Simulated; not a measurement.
# Br4Tl4, PBE: a self-consistent calculation at fixed positions

Program: an electronic-structure code (development build), plane waves with its own PAW datasets. The cell is a crystal's, with a point defect. It was generated, and needn't be a real material.

## Input

Lengths are in Å, energies in eV and positions fractional. Keys for the starting density, mixing and convergence are left out.

```yaml
crystal:
  lattice:
    - [7.9408, 4.011782, 0.122122]
    - [-0.067875, 8.159314, 0.086693]
    - [0.039388, 0.043346, 4.002936]
  atoms:
    - { symbol: Br, position: [0.011849, 0.02894, 0.000804] }
    - { symbol: Tl, position: [0.008288, 0.48791, 0.951811] }
    - { symbol: Tl, position: [0.509219, 0.205981, 0.987249] }
    - { symbol: Tl, position: [0.521926, 0.726483, 0.00522] }
    - { symbol: Br, position: [0.267142, 0.109664, 0.427567] }
    - { symbol: Tl, position: [0.245383, 0.627812, 0.493261] }
    - { symbol: Br, position: [0.70327, 0.392388, 0.5039] }
    - { symbol: Br, position: [0.804565, 0.836168, 0.546817] }
kpoints:
  mp_grid: { grid: [3, 3, 5], shift: [0.0, 0.0, 0.5] }
magnetization:
  spin_polarized: false
scf:
  occupations: { method: fermi_dirac }
  lower_state_search: "off"
hamiltonian:
  pseudopotentials: { kind: paw }
  xc: pbe
basis:
  ecutwfc: 420
```

## Result

- Free energy: -56913.2608 eV per cell, -7114.1576 eV per atom (its zero depends on the PAW datasets)
- Energy extrapolated to zero smearing: -56913.2236 eV per cell
- Valence electrons: 80
- k-points at the start of the run: 23
- Spin: not polarised

Electrons near each atom are the smooth valence density's integral over a sphere (radii in Å: Br 1.40, Tl 1.40). The spheres may overlap, only waves up to 11 Å⁻¹ are summed, and the values aren't ionic charges.

| Atom | Electrons |
|---|---|
| Br 1 | 5.94 |
| Tl 2 | 11.12 |
| Tl 3 | 11.13 |
| Tl 4 | 11.13 |
| Br 5 | 6.00 |
| Tl 6 | 11.12 |
| Br 7 | 6.00 |
| Br 8 | 5.98 |

Long-wave Fourier components of the smooth valence density, as its integral over the cell times exp(-iG·r), in electrons:

| h k l | d, Å | Re | Im |
|---|---|---|---|
| 1 0 0 | 7.973 | -5.26 | -4.72 |
| 0 1 0 | 7.313 | -8.56 | 4.01 |
| 1 1 0 | 7.212 | -3.00 | 3.00 |
| 1 -1 0 | 4.489 | -6.27 | 0.62 |
| 2 1 0 | 4.419 | -1.20 | -0.83 |
| 1 2 0 | 4.079 | 7.51 | 3.34 |
| 0 0 1 | 4.002 | 9.25 | 2.12 |
| 2 0 0 | 3.986 | 10.3 | -4.18 |
| 0 2 0 | 3.656 | -3.64 | -11.7 |
| 2 2 0 | 3.606 | -3.41 | -0.49 |
| 1 0 1 | 3.605 | -7.56 | 7.80 |
| 1 0 -1 | 3.548 | -1.57 | 2.72 |
| 1 1 1 | 3.542 | -12.2 | -7.58 |
| 0 1 1 | 3.526 | 0.50 | -8.07 |

This state isn't known to be the ground state.
